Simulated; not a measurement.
# I2Ru2O8H2, a composed functional: a self-consistent calculation at fixed positions

Program: an electronic-structure code (development build), plane waves with its own PAW datasets. The cell is a known structure type with other elements put in, at an estimated volume. It was generated, and needn't be a real material.

## Input

Lengths are in Å, energies in eV and positions fractional. Keys for the starting density, mixing and convergence are left out.

```yaml
crystal:
  lattice:
    - [4.719852, 0.0, 0.0]
    - [2.359926, -5.671452, 0.0]
    - [0.002119, 0.0, -6.389214]
  atoms:
    - { symbol: I, position: [0.77094, 0.38992, 0.6449] }
    - { symbol: I, position: [0.16086, 0.61008, 0.1449] }
    - { symbol: Ru, position: [0.4641, 0.0024, 0.8962] }
    - { symbol: Ru, position: [0.4665, 0.9976, 0.3962] }
    - { symbol: O, position: [0.7014, 0.1132, 0.6455] }
    - { symbol: O, position: [0.8146, 0.8868, 0.1455] }
    - { symbol: O, position: [0.0416, 0.3128, 0.4301] }
    - { symbol: O, position: [0.3544, 0.6872, 0.9301] }
    - { symbol: O, position: [0.5753, 0.3174, 0.4285] }
    - { symbol: O, position: [0.8927, 0.6826, 0.9285] }
    - { symbol: O, position: [0.2081, 0.1758, 0.1468] }
    - { symbol: O, position: [0.3839, 0.8242, 0.6468] }
    - { symbol: H, position: [0.035, 0.33, 0.14] }
    - { symbol: H, position: [0.365, 0.67, 0.64] }
kpoints:
  mp_grid: { grid: [4, 3, 3], shift: [0.5, 0.5, 0.5] }
magnetization:
  spin_polarized: false
scf:
  occupations: { method: fermi_dirac }
  lower_state_search: "off"
hamiltonian:
  pseudopotentials: { kind: paw }
  xc: { exchange: { pbe: 0.52, rpbe: 0.48 }, correlation: pbe }
basis:
  ecutwfc: 420
```

## Result

- Free energy: -31347.7043 eV per cell, -2239.1217 eV per atom (its zero depends on the PAW datasets)
- Energy extrapolated to zero smearing: -31347.5486 eV per cell
- Valence electrons: 116
- k-points at the start of the run: 18
- Spin: not polarised

Electrons near each atom are the smooth valence density's integral over a sphere (radii in Å: I 1.40, Ru 1.40, O 0.95, H 0.66). The spheres may overlap, only waves up to 11 Å⁻¹ are summed, and the values aren't ionic charges.

| Atom | Electrons |
|---|---|
| I 1 | 16.16 |
| I 2 | 16.16 |
| Ru 3 | 15.00 |
| Ru 4 | 15.00 |
| O 5 | 5.74 |
| O 6 | 5.74 |
| O 7 | 5.77 |
| O 8 | 5.77 |
| O 9 | 5.78 |
| O 10 | 5.78 |
| O 11 | 5.85 |
| O 12 | 5.85 |
| H 13 | 1.04 |
| H 14 | 1.04 |

Long-wave Fourier components of the smooth valence density, as its integral over the cell times exp(-iG·r), in electrons:

| h k l | d, Å | Re | Im |
|---|---|---|---|
| 0 1 0 | 5.671 | 9.16 | 0.00 |
| 1 0 0 | 4.358 | -15.9 | -2.79 |
| 1 1 0 | 4.358 | -15.9 | -2.79 |
| 0 1 1 | 4.242 | 1.67 | 24.4 |
| 0 1 -1 | 4.242 | -1.67 | 24.4 |
| 1 0 1 | 3.601 | -7.80 | -25.8 |
| 1 1 1 | 3.601 | 7.80 | 25.8 |
| 1 0 -1 | 3.599 | 25.6 | -4.71 |
| 1 1 -1 | 3.599 | -25.6 | 4.71 |
| 0 0 2 | 3.195 | 6.60 | -4.94 |
| 1 2 0 | 2.951 | -36.4 | -2.10 |
| 1 -1 0 | 2.951 | -36.4 | -2.10 |
| 0 2 0 | 2.836 | 5.79 | 0.00 |
| 0 1 2 | 2.783 | 1.44 | 16.5 |

This state isn't known to be the ground state.
